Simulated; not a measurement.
# Fe4Sn2S6, PBEsol with spin-orbit coupling: a self-consistent calculation at fixed positions

Program: an electronic-structure code (development build), plane waves with its own PAW datasets. The cell is a known structure type with other elements put in, at an estimated volume. It was generated, and needn't be a real material.

## Input

Lengths are in Å, energies in eV and positions fractional. Keys for the starting density, mixing and convergence are left out.

```yaml
crystal:
  lattice:
    - [3.277071, 5.674181, 0.0]
    - [3.277071, -5.674181, 0.0]
    - [2.190031, 0.0, -6.179303]
  atoms:
    - { symbol: Fe, position: [0.09265, 0.92633, 0.96022] }
    - { symbol: Fe, position: [0.92633, 0.09265, 0.46022] }
    - { symbol: Fe, position: [0.76648, 0.26154, 0.96062] }
    - { symbol: Fe, position: [0.26154, 0.76648, 0.46062] }
    - { symbol: Sn, position: [0.43115, 0.60183, 0.95794] }
    - { symbol: Sn, position: [0.60183, 0.43115, 0.45794] }
    - { symbol: S, position: [0.82424, 0.00336, 0.85078] }
    - { symbol: S, position: [0.00336, 0.82424, 0.35078] }
    - { symbol: S, position: [0.65247, 0.11665, 0.32748] }
    - { symbol: S, position: [0.11665, 0.65247, 0.82748] }
    - { symbol: S, position: [0.45628, 0.27532, 0.86354] }
    - { symbol: S, position: [0.27532, 0.45628, 0.36354] }
kpoints:
  mp_grid: { grid: [4, 4, 3], shift: [0.0, 0.0, 0.0] }
magnetization:
  noncollinear: true
  spin_orbit: true
scf:
  occupations: { method: fermi_dirac, width: 0.0591 }
hamiltonian:
  pseudopotentials: { kind: paw_fr }
  xc: pbesol
basis:
  ecutwfc: 420
```

## Result

- Free energy: -35009.6965 eV per cell, -2917.4747 eV per atom (its zero depends on the PAW datasets)
- Energy extrapolated to zero smearing: -35009.5955 eV per cell
- Valence electrons: 128
- k-points at the start of the run: 17
- Spin: spinor wavefunctions, with every site's spin moment under 0.01 μB

Electrons near each atom are the smooth valence density's integral over a sphere (radii in Å: Fe 1.40, Sn 1.40, S 1.32). The spheres may overlap, only waves up to 11 Å⁻¹ are summed, and the values aren't ionic charges.

| Atom | Electrons |
|---|---|
| Fe 1 | 15.93 |
| Fe 2 | 15.93 |
| Fe 3 | 16.01 |
| Fe 4 | 16.01 |
| Sn 5 | 12.39 |
| Sn 6 | 12.39 |
| S 7 | 5.55 |
| S 8 | 5.55 |
| S 9 | 5.51 |
| S 10 | 5.51 |
| S 11 | 5.55 |
| S 12 | 5.55 |

Long-wave Fourier components of the smooth valence density, as its integral over the cell times exp(-iG·r), in electrons:

| h k l | d, Å | Re | Im |
|---|---|---|---|
| 1 -1 0 | 5.674 | -4.45 | 0.00 |
| 0 1 0 | 5.426 | 7.94 | -0.57 |
| 1 0 0 | 5.426 | 7.94 | -0.57 |
| 0 1 1 | 4.842 | 0.86 | -4.66 |
| 1 0 1 | 4.842 | -0.86 | 4.66 |
| 1 -1 1 | 4.179 | 2.03 | -5.47 |
| 1 -1 -1 | 4.179 | -2.03 | -5.47 |
| 0 1 -1 | 3.588 | -0.10 | -3.58 |
| 1 0 -1 | 3.588 | 0.10 | 3.58 |
| 1 -2 0 | 3.226 | -1.92 | 1.02 |
| 2 -1 0 | 3.226 | -1.92 | -1.02 |
| 0 1 2 | 3.105 | 5.36 | 3.54 |
| 1 0 2 | 3.105 | 5.36 | 3.54 |
| 0 0 2 | 3.090 | 49.7 | 45.6 |

A later search on this cell and these settings reached a state 114 meV per atom lower, so the state above isn't the ground state.
